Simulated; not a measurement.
# Ti10Os6, r2SCAN: a self-consistent calculation at fixed positions

Program: an electronic-structure code (development build), plane waves with its own PAW datasets. The cell is a known structure type with other elements put in, at an estimated volume. It was generated, and needn't be a real material.

## Input

Lengths are in Å, energies in eV and positions fractional. Keys for the starting density, mixing and convergence are left out.

```yaml
crystal:
  lattice:
    - [0.0, 0.0, 5.013904]
    - [4.710124, -4.710124, 2.506952]
    - [4.710124, 4.710124, -2.506952]
  atoms:
    - { symbol: Ti, position: [0.75, 0.5, 0.5] }
    - { symbol: Ti, position: [0.25, 0.5, 0.5] }
    - { symbol: Os, position: [0.6596, 0.5, 0.8192] }
    - { symbol: Os, position: [0.1596, 0.1808, 0.5] }
    - { symbol: Os, position: [0.3404, 0.5, 0.1808] }
    - { symbol: Os, position: [0.8404, 0.8192, 0.5] }
    - { symbol: Os, position: [0.25, 0.0, 0.0] }
    - { symbol: Os, position: [0.75, 0.0, 0.0] }
    - { symbol: Ti, position: [0.2195, 0.8636, 0.3026] }
    - { symbol: Ti, position: [0.0831, 0.6974, 0.8636] }
    - { symbol: Ti, position: [0.7805, 0.1364, 0.6974] }
    - { symbol: Ti, position: [0.9169, 0.3026, 0.1364] }
    - { symbol: Ti, position: [0.2805, 0.3026, 0.8636] }
    - { symbol: Ti, position: [0.4169, 0.8636, 0.6974] }
    - { symbol: Ti, position: [0.7195, 0.6974, 0.1364] }
    - { symbol: Ti, position: [0.5831, 0.1364, 0.3026] }
kpoints:
  mp_grid: { grid: [4, 3, 3], shift: [0.5, 0.0, 0.0] }
magnetization:
  spin_polarized: false
scf:
  occupations: { method: fermi_dirac }
  lower_state_search: "off"
hamiltonian:
  pseudopotentials: { kind: paw }
  xc: r2scan
basis:
  ecutwfc: 500
```

## Result

- Free energy: -93431.3848 eV per cell, -5839.4615 eV per atom (its zero depends on the PAW datasets)
- Energy extrapolated to zero smearing: -93431.1205 eV per cell
- Valence electrons: 216
- k-points at the start of the run: 12
- Spin: not polarised

Electrons near each atom are the smooth valence density's integral over a sphere (radii in Å: Ti 1.40, Os 1.40). The spheres may overlap, only waves up to 11 Å⁻¹ are summed, and the values aren't ionic charges.

| Atom | Electrons |
|---|---|
| Ti 1 | 11.75 |
| Ti 2 | 11.75 |
| Os 3 | 15.36 |
| Os 4 | 15.36 |
| Os 5 | 15.36 |
| Os 6 | 15.36 |
| Os 7 | 15.63 |
| Os 8 | 15.63 |
| Ti 9 | 11.46 |
| Ti 10 | 11.46 |
| Ti 11 | 11.46 |
| Ti 12 | 11.46 |
| Ti 13 | 11.46 |
| Ti 14 | 11.46 |
| Ti 15 | 11.46 |
| Ti 16 | 11.46 |

Long-wave Fourier components of the smooth valence density, as its integral over the cell times exp(-iG·r), in electrons:

| h k l | d, Å | Re | Im |
|---|---|---|---|
| 0 0 1 | 6.661 | 4.65 | 0.00 |
| 0 1 0 | 6.661 | 4.65 | 0.00 |
| 0 1 1 | 4.710 | 6.98 | 0.00 |
| 0 1 -1 | 4.710 | 6.98 | 0.00 |
| 0 0 2 | 3.331 | 13.7 | 0.00 |
| 0 2 0 | 3.331 | 13.7 | 0.00 |
| 1 0 1 | 3.225 | -9.59 | 0.00 |
| 1 0 -2 | 3.225 | 9.59 | 0.00 |
| 1 1 1 | 3.225 | 9.59 | 0.00 |
| 1 1 -2 | 3.225 | -9.59 | 0.00 |
| 1 2 0 | 3.225 | -9.59 | 0.00 |
| 1 2 -1 | 3.225 | 9.59 | 0.00 |
| 1 -1 0 | 3.225 | 9.59 | 0.00 |
| 1 -1 -1 | 3.225 | -9.59 | 0.00 |

This state isn't known to be the ground state.
